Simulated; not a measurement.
# FeIn, a composed functional: a self-consistent calculation at fixed positions

Program: an electronic-structure code (development build), plane waves with its own PAW datasets. The cell is a known structure type with other elements put in, then strained and with its atoms displaced. It was generated, and needn't be a real material.

## Input

Lengths are in Å, energies in eV and positions fractional. Keys for the starting density, mixing and convergence are left out.

```yaml
crystal:
  lattice:
    - [3.159295, -0.069825, -0.012123]
    - [-0.069825, 3.327773, 0.00816]
    - [-0.012123, 0.00816, 3.246603]
  atoms:
    - { symbol: Fe, position: [0.50269, 0.503614, 0.511743] }
    - { symbol: In, position: [0.001252, 0.001734, 0.954644] }
kpoints:
  mp_grid: { grid: [6, 5, 6], shift: [0.0, 0.5, 0.5] }
magnetization:
  spin_polarized: false
scf:
  occupations: { method: cold, width: 0.025 }
  lower_state_search: "off"
hamiltonian:
  pseudopotentials: { kind: paw }
  xc: { exchange: rpw86, correlation: pbe }
basis:
  ecutwfc: 420
```

## Result

- Free energy: -10150.5751 eV per cell, -5075.2876 eV per atom (its zero depends on the PAW datasets)
- Energy extrapolated to zero smearing: -10150.5753 eV per cell
- Valence electrons: 29
- k-points at the start of the run: 90
- Spin: not polarised

Electrons near each atom are the smooth valence density's integral over a sphere (radii in Å: Fe 1.40, In 1.40). The spheres may overlap, only waves up to 11 Å⁻¹ are summed, and the values aren't ionic charges.

| Atom | Electrons |
|---|---|
| Fe 1 | 15.48 |
| In 2 | 11.59 |

Long-wave Fourier components of the smooth valence density, as its integral over the cell times exp(-iG·r), in electrons:

| h k l | d, Å | Re | Im |
|---|---|---|---|
| 0 1 0 | 3.325 | -3.90 | 0.19 |
| 0 0 1 | 3.247 | -4.20 | 3.18 |
| 1 0 0 | 3.157 | -3.89 | 0.14 |
| 1 -1 0 | 2.340 | 15.5 | 0.07 |
| 0 1 1 | 2.329 | 15.1 | 0.63 |
| 0 1 -1 | 2.318 | 15.1 | -1.18 |
| 1 0 -1 | 2.272 | 14.8 | -1.08 |
| 1 0 1 | 2.255 | 14.7 | 0.67 |
| 1 1 0 | 2.242 | 14.8 | -0.47 |
| 1 -1 -1 | 1.907 | -3.78 | -1.87 |
| 1 -1 1 | 1.891 | -3.78 | 1.78 |
| 1 1 -1 | 1.847 | -3.76 | -1.52 |
| 1 1 1 | 1.843 | -3.66 | 1.97 |
| 0 2 0 | 1.663 | 10.4 | -0.39 |

This state isn't known to be the ground state.
